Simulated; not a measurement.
# Ti4O6, r2SCAN: a self-consistent calculation at fixed positions

Program: an electronic-structure code (development build), plane waves with its own PAW datasets. The cell is strained, with displaced atoms. It was generated, and needn't be a real material.

## Input

Lengths are in Å, energies in eV and positions fractional. Keys for the starting density, mixing and convergence are left out.

```yaml
crystal:
  lattice:
    - [5.3313944, -0.01149704, -0.01241032]
    - [2.907318, 4.62978164, -0.00406132]
    - [2.90382152, 1.63576148, 4.14583004]
  atoms:
    - { symbol: Ti, position: [0.13373071, 0.0812497, 0.10154405], spin: 1.0 }
    - { symbol: Ti, position: [0.39988314, 0.39430123, 0.41637244], spin: 1.0 }
    - { symbol: Ti, position: [0.92591911, 0.88768782, 0.88381061], spin: 1.0 }
    - { symbol: Ti, position: [0.60018779, 0.59573204, 0.60393908], spin: 1.0 }
    - { symbol: O, position: [0.67712522, 0.81563171, 0.27184364] }
    - { symbol: O, position: [0.24386059, 0.69094285, 0.80570719] }
    - { symbol: O, position: [0.82060729, 0.2313815, 0.67326738] }
    - { symbol: O, position: [0.28792552, 0.21044935, 0.76042086] }
    - { symbol: O, position: [0.7441576, 0.30047814, 0.21045896] }
    - { symbol: O, position: [0.20222555, 0.74803789, 0.283011] }
kpoints:
  mp_grid: { grid: [4, 4, 4], shift: [0.0, 0.5, 0.0] }
magnetization:
  spin_polarized: true
scf:
  occupations: { method: methfessel_paxton, width: 0.09 }
hamiltonian:
  pseudopotentials: { kind: paw }
  xc: r2scan
basis:
  ecutwfc: 500
```

## Result

- Free energy: -13411.2562 eV per cell, -1341.1256 eV per atom (its zero depends on the PAW datasets)
- Energy extrapolated to zero smearing: -13411.2562 eV per cell
- Valence electrons: 84
- k-points at the start of the run: 32
- Spin: collinear
- Total spin moment of the cell: about 0.0 μB

Electrons near each atom are the smooth valence density's integral over a sphere (radii in Å: Ti 1.40, O 0.95). The spheres may overlap, only waves up to 11 Å⁻¹ are summed, and the values aren't ionic charges. The spin moments are the program's own, from other spheres that don't overlap.

| Atom | Electrons | Spin moment, μB |
|---|---|---|
| Ti 1 | 15.78 | 0.05 |
| Ti 2 | 15.89 | -0.02 |
| Ti 3 | 15.55 | -0.05 |
| Ti 4 | 15.46 | 0.02 |
| O 5 | 6.35 | 0.00 |
| O 6 | 6.65 | 0.00 |
| O 7 | 6.26 | 0.00 |
| O 8 | 6.76 | 0.00 |
| O 9 | 6.24 | 0.00 |
| O 10 | 6.48 | 0.00 |

Long-wave Fourier components of the smooth valence density, as its integral over the cell times exp(-iG·r), in electrons:

| h k l | d, Å | Re | Im |
|---|---|---|---|
| 1 1 1 | 4.474 | -2.19 | 0.02 |
| 0 1 0 | 4.310 | 0.60 | 0.63 |
| 1 0 0 | 4.226 | -0.26 | -3.20 |
| 0 0 1 | 4.152 | -1.82 | 0.96 |
| 0 1 1 | 3.761 | 18.9 | 0.85 |
| 1 0 1 | 3.689 | 18.9 | -1.59 |
| 1 1 0 | 3.685 | 19.4 | -0.01 |
| 1 2 1 | 2.731 | -29.4 | 2.02 |
| 2 1 1 | 2.661 | -28.9 | 2.61 |
| 1 1 2 | 2.651 | -28.9 | -2.29 |
| 1 -1 0 | 2.617 | 17.2 | -1.92 |
| 0 1 -1 | 2.557 | 16.9 | 2.77 |
| 1 0 -1 | 2.543 | 16.5 | -5.73 |
| 1 2 2 | 2.323 | 0.51 | -3.60 |

This state isn't known to be the ground state.
